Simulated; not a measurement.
# S2TlCo2, a composed functional: a self-consistent calculation at fixed positions

Program: an electronic-structure code (development build), plane waves with its own PAW datasets. The cell matches entry 1524706 of the Crystallography Open Database, at 0.985 times its volume per atom.

## Input

Lengths are in Å, energies in eV and positions fractional. Keys for the starting density, mixing and convergence are left out.

```yaml
crystal:
  lattice:
    - [0.0, 3.722271, 0.0]
    - [3.722271, 0.0, 0.0]
    - [1.861136, 1.861136, -6.445569]
  atoms:
    - { symbol: S, position: [0.3474, 0.3474, 0.3052] }
    - { symbol: S, position: [0.6526, 0.6526, 0.6948] }
    - { symbol: Tl, position: [0.0, 0.0, 0.0] }
    - { symbol: Co, position: [0.75, 0.25, 0.5], spin: 3.0 }
    - { symbol: Co, position: [0.25, 0.75, 0.5], spin: 3.0 }
kpoints:
  mp_grid: { grid: [5, 5, 3], shift: [0, 0, 0] }
magnetization:
  spin_polarized: true
scf:
  occupations: { method: fermi_dirac }
hamiltonian:
  pseudopotentials: { kind: paw }
  xc: { preset: r2scan0, exx: 0.341 }
basis:
  ecutwfc: 500
```

## Result

- Free energy: -23524.9626 eV per cell, -4704.9925 eV per atom (its zero depends on the PAW datasets)
- Energy extrapolated to zero smearing: -23524.9626 eV per cell
- Valence electrons: 59
- k-points at the start of the run: 24
- Spin: collinear
- Total spin moment of the cell: about 5.0 μB

Electrons near each atom are the smooth valence density's integral over a sphere (radii in Å: S 1.32, Tl 1.40, Co 1.39). The spheres may overlap, only waves up to 11 Å⁻¹ are summed, and the values aren't ionic charges. The spin moments are the program's own, from other spheres that don't overlap.

| Atom | Electrons | Spin moment, μB |
|---|---|---|
| S 1 | 5.72 | 0.11 |
| S 2 | 5.72 | 0.11 |
| Tl 3 | 11.23 | 0.02 |
| Co 4 | 16.94 | 2.49 |
| Co 5 | 17.14 | 2.00 |

Long-wave Fourier components of the smooth valence density, as its integral over the cell times exp(-iG·r), in electrons:

| h k l | d, Å | Re | Im |
|---|---|---|---|
| 0 0 1 | 6.446 | -23.8 | 0.00 |
| 0 1 0 | 3.576 | 4.12 | 0.14 |
| 0 1 1 | 3.576 | 4.18 | -0.15 |
| 1 0 0 | 3.576 | 4.12 | -0.14 |
| 1 0 1 | 3.576 | 4.18 | 0.15 |
| 0 0 2 | 3.223 | 28.8 | 0.00 |
| 0 1 2 | 2.813 | 11.0 | 0.14 |
| 0 1 -1 | 2.813 | 11.1 | -0.11 |
| 1 0 2 | 2.813 | 11.0 | -0.14 |
| 1 0 -1 | 2.813 | 11.1 | 0.11 |
| 1 1 1 | 2.632 | -13.3 | 0.00 |
| 1 -1 0 | 2.632 | -13.3 | 0.08 |
| 1 1 0 | 2.437 | 26.6 | 0.00 |
| 1 1 2 | 2.437 | 26.6 | 0.00 |

This state isn't known to be the ground state. A hybrid can settle in a wrong state on a partly filled d or f shell, so these values are doubtful.
